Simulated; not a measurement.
# Ba3Bi3Na3, PBEsol: a self-consistent calculation at fixed positions

Program: an electronic-structure code (development build), plane waves with its own PAW datasets. The cell is strained, with displaced atoms. It was generated, and needn't be a real material.

## Input

Lengths are in Å, energies in eV and positions fractional. Keys for the starting density, mixing and convergence are left out.

```yaml
crystal:
  lattice:
    - [4.344366, 7.526376, 0.003056]
    - [-4.365997, 7.538865, 0.006031]
    - [-0.001763, 0.003109, 5.169913]
  atoms:
    - { symbol: Ba, position: [0.416277, 0.591321, 0.998244] }
    - { symbol: Ba, position: [0.58972, 0.994329, 0.024045] }
    - { symbol: Ba, position: [0.006819, 0.415407, 0.014385] }
    - { symbol: Bi, position: [0.012213, 0.997182, 0.004546] }
    - { symbol: Na, position: [0.240747, 0.001684, 0.485299] }
    - { symbol: Na, position: [0.996495, 0.763098, 0.485767] }
    - { symbol: Na, position: [0.762485, 0.230194, 0.486982] }
    - { symbol: Bi, position: [0.66014, 0.67298, 0.507393] }
    - { symbol: Bi, position: [0.347338, 0.329407, 0.500103] }
kpoints:
  mp_grid: { grid: [3, 3, 4], shift: [0.0, 0.5, 0.0] }
magnetization:
  spin_polarized: false
scf:
  occupations: { method: fermi_dirac }
  lower_state_search: "off"
hamiltonian:
  pseudopotentials: { kind: paw }
  xc: pbesol
basis:
  ecutwfc: 420
```

## Result

- Free energy: -58748.4838 eV per cell, -6527.6093 eV per atom (its zero depends on the PAW datasets)
- Energy extrapolated to zero smearing: -58748.4819 eV per cell
- Valence electrons: 102
- k-points at the start of the run: 19
- Spin: not polarised

Electrons near each atom are the smooth valence density's integral over a sphere (radii in Å: Ba 1.40, Bi 1.40, Na 1.40). The spheres may overlap, only waves up to 11 Å⁻¹ are summed, and the values aren't ionic charges.

| Atom | Electrons |
|---|---|
| Ba 1 | 7.34 |
| Ba 2 | 7.34 |
| Ba 3 | 7.33 |
| Bi 4 | 12.94 |
| Na 5 | 8.27 |
| Na 6 | 8.26 |
| Na 7 | 8.26 |
| Bi 8 | 12.95 |
| Bi 9 | 12.94 |

Long-wave Fourier components of the smooth valence density, as the integral over the cell of the density times exp(-iG·r), in electrons:

| h k l | d, Å | Re | Im |
|---|---|---|---|
| 0 1 0 | 7.550 | 5.15 | 0.86 |
| 1 1 0 | 7.533 | 3.94 | -0.13 |
| 1 0 0 | 7.531 | 2.19 | -0.60 |
| 0 0 1 | 5.170 | -16.0 | -3.36 |
| 1 2 0 | 4.356 | 20.4 | -4.37 |
| 1 -1 0 | 4.355 | 19.8 | -3.55 |
| 2 1 0 | 4.345 | 18.2 | 1.51 |
| 0 1 1 | 4.268 | 7.43 | -1.24 |
| 1 1 1 | 4.265 | 9.26 | -1.42 |
| 0 1 -1 | 4.263 | 8.69 | 2.40 |
| 1 0 1 | 4.262 | 10.3 | -2.53 |
| 1 0 -1 | 4.262 | 10.4 | -0.16 |
| 1 1 -1 | 4.260 | 8.04 | -1.36 |
| 0 2 0 | 3.775 | 1.14 | -0.08 |

This state isn't known to be the ground state.
